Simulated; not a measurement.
# Ag12Ru3, PBE: a self-consistent calculation at fixed positions

Program: an electronic-structure code (development build), plane waves with its own PAW datasets. The cell is a known structure type with other elements put in, at an estimated volume. It was generated, and needn't be a real material.

## Input

Lengths are in Å, energies in eV and positions fractional. Keys for the starting density, mixing and convergence are left out.

```yaml
crystal:
  lattice:
    - [7.804359, 0.0, 0.0]
    - [-2.66738, 6.919869, 0.0]
    - [-0.029883, -0.965129, 4.795617]
  atoms:
    - { symbol: Ag, position: [0.1249, 0.2961, 0.7952] }
    - { symbol: Ag, position: [0.8751, 0.7039, 0.2048] }
    - { symbol: Ag, position: [0.7685, 0.8321, 0.6086] }
    - { symbol: Ag, position: [0.2315, 0.1679, 0.3914] }
    - { symbol: Ru, position: [0.3286, 0.62065, 0.05828] }
    - { symbol: Ru, position: [0.6714, 0.37935, 0.94172] }
    - { symbol: Ag, position: [0.5489, 0.5729, 0.7271] }
    - { symbol: Ag, position: [0.4511, 0.4271, 0.2729] }
    - { symbol: Ru, position: [0.0, 0.0, 0.0] }
    - { symbol: Ag, position: [0.563, 0.9144, 0.3405] }
    - { symbol: Ag, position: [0.437, 0.0856, 0.6595] }
    - { symbol: Ag, position: [0.099, 0.6317, 0.4021] }
    - { symbol: Ag, position: [0.901, 0.3683, 0.5979] }
    - { symbol: Ag, position: [0.2148, 0.8378, 0.822] }
    - { symbol: Ag, position: [0.7852, 0.1622, 0.178] }
kpoints:
  mp_grid: { grid: [3, 3, 4], shift: [0.5, 0.5, 0.0] }
magnetization:
  spin_polarized: false
scf:
  occupations: { method: fermi_dirac, width: 0.0499 }
  lower_state_search: "off"
hamiltonian:
  pseudopotentials: { kind: paw }
  xc: pbe
basis:
  ecutwfc: 420
```

## Result

- Free energy: -108694.5796 eV per cell, -7246.3053 eV per atom (its zero depends on the PAW datasets)
- Energy extrapolated to zero smearing: -108694.5047 eV per cell
- Valence electrons: 276
- k-points at the start of the run: 19
- Spin: not polarised

Electrons near each atom are the smooth valence density's integral over a sphere (radii in Å: Ag 1.40, Ru 1.40). The spheres may overlap, only waves up to 11 Å⁻¹ are summed, and the values aren't ionic charges.

| Atom | Electrons |
|---|---|
| Ag 1 | 18.61 |
| Ag 2 | 18.61 |
| Ag 3 | 18.66 |
| Ag 4 | 18.66 |
| Ru 5 | 15.43 |
| Ru 6 | 15.43 |
| Ag 7 | 18.76 |
| Ag 8 | 18.76 |
| Ru 9 | 15.42 |
| Ag 10 | 18.64 |
| Ag 11 | 18.64 |
| Ag 12 | 18.65 |
| Ag 13 | 18.65 |
| Ag 14 | 18.57 |
| Ag 15 | 18.57 |

Long-wave Fourier components of the smooth valence density, as its integral over the cell times exp(-iG·r), in electrons:

| h k l | d, Å | Re | Im |
|---|---|---|---|
| 1 0 0 | 7.260 | 0.06 | 0.00 |
| 0 1 0 | 6.784 | -5.90 | 0.00 |
| 1 -1 0 | 6.225 | 9.98 | 0.00 |
| 0 0 1 | 4.796 | -12.5 | 0.00 |
| 0 1 -1 | 4.340 | -11.8 | 0.00 |
| 1 1 0 | 4.241 | 1.05 | 0.00 |
| 1 0 -1 | 4.153 | -4.42 | 0.00 |
| 1 -1 1 | 4.028 | 15.4 | 0.00 |
| 1 0 1 | 3.865 | 17.2 | 0.00 |
| 2 -1 0 | 3.840 | -19.0 | 0.00 |
| 2 0 0 | 3.630 | -2.10 | 0.00 |
| 1 -2 0 | 3.625 | -14.0 | 0.00 |
| 1 -1 -1 | 3.605 | 1.80 | 0.00 |
| 0 1 1 | 3.596 | 1.77 | 0.00 |

This state isn't known to be the ground state.
